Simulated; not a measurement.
# Ni4Os3, PBE: a self-consistent calculation at fixed positions

Program: an electronic-structure code (development build), plane waves with its own PAW datasets. The cell is a known structure type with other elements put in, at an estimated volume. It was generated, and needn't be a real material.

## Input

Lengths are in Å, energies in eV and positions fractional. Keys for the starting density, mixing and convergence are left out.

```yaml
crystal:
  lattice:
    - [0.0, 2.941939, 0.0]
    - [5.582556, -1.470969, 0.0]
    - [2.404098, 0.0, -4.718315]
  atoms:
    - { symbol: Ni, position: [0.107, 0.214, 0.555] }
    - { symbol: Ni, position: [0.893, 0.786, 0.445] }
    - { symbol: Os, position: [0.0, 0.0, 0.0] }
    - { symbol: Ni, position: [0.637, 0.274, 0.031] }
    - { symbol: Ni, position: [0.363, 0.726, 0.969] }
    - { symbol: Os, position: [0.253, 0.506, 0.7] }
    - { symbol: Os, position: [0.747, 0.494, 0.3] }
kpoints:
  mp_grid: { grid: [6, 4, 4], shift: [0.0, 0.0, 0.5] }
magnetization:
  spin_polarized: false
scf:
  occupations: { method: fermi_dirac, width: 0.1409 }
  lower_state_search: "off"
hamiltonian:
  pseudopotentials: { kind: paw }
  xc: pbe
basis:
  ecutwfc: 420
```

## Result

- Free energy: -57495.7655 eV per cell, -8213.6808 eV per atom (its zero depends on the PAW datasets)
- Energy extrapolated to zero smearing: -57495.5472 eV per cell
- Valence electrons: 120
- k-points at the start of the run: 48
- Spin: not polarised

Electrons near each atom are the smooth valence density's integral over a sphere (radii in Å: Ni 1.38, Os 1.40). The spheres may overlap, only waves up to 11 Å⁻¹ are summed, and the values aren't ionic charges.

| Atom | Electrons |
|---|---|
| Ni 1 | 19.56 |
| Ni 2 | 19.56 |
| Os 3 | 16.38 |
| Ni 4 | 19.34 |
| Ni 5 | 19.34 |
| Os 6 | 16.30 |
| Os 7 | 16.30 |

Long-wave Fourier components of the smooth valence density, as its integral over the cell times exp(-iG·r), in electrons:

| h k l | d, Å | Re | Im |
|---|---|---|---|
| 0 1 0 | 4.974 | -10.5 | 0.00 |
| 0 0 1 | 4.718 | 6.09 | 0.00 |
| 0 1 1 | 4.630 | 12.3 | 0.00 |
| 0 1 -1 | 2.840 | 1.33 | 0.00 |
| 1 0 0 | 2.821 | 11.6 | 0.00 |
| 1 -1 0 | 2.821 | 11.6 | 0.00 |
| 0 2 1 | 2.782 | 7.44 | 0.00 |
| 0 1 2 | 2.647 | -3.54 | 0.00 |
| 1 0 1 | 2.572 | -3.31 | 0.00 |
| 1 -1 -1 | 2.572 | -3.31 | 0.00 |
| 0 2 0 | 2.487 | -23.7 | 0.00 |
| 0 0 2 | 2.359 | 36.1 | 0.00 |
| 0 2 2 | 2.315 | -45.4 | 0.00 |
| 1 0 -1 | 2.295 | -46.0 | 0.00 |

This state isn't known to be the ground state.
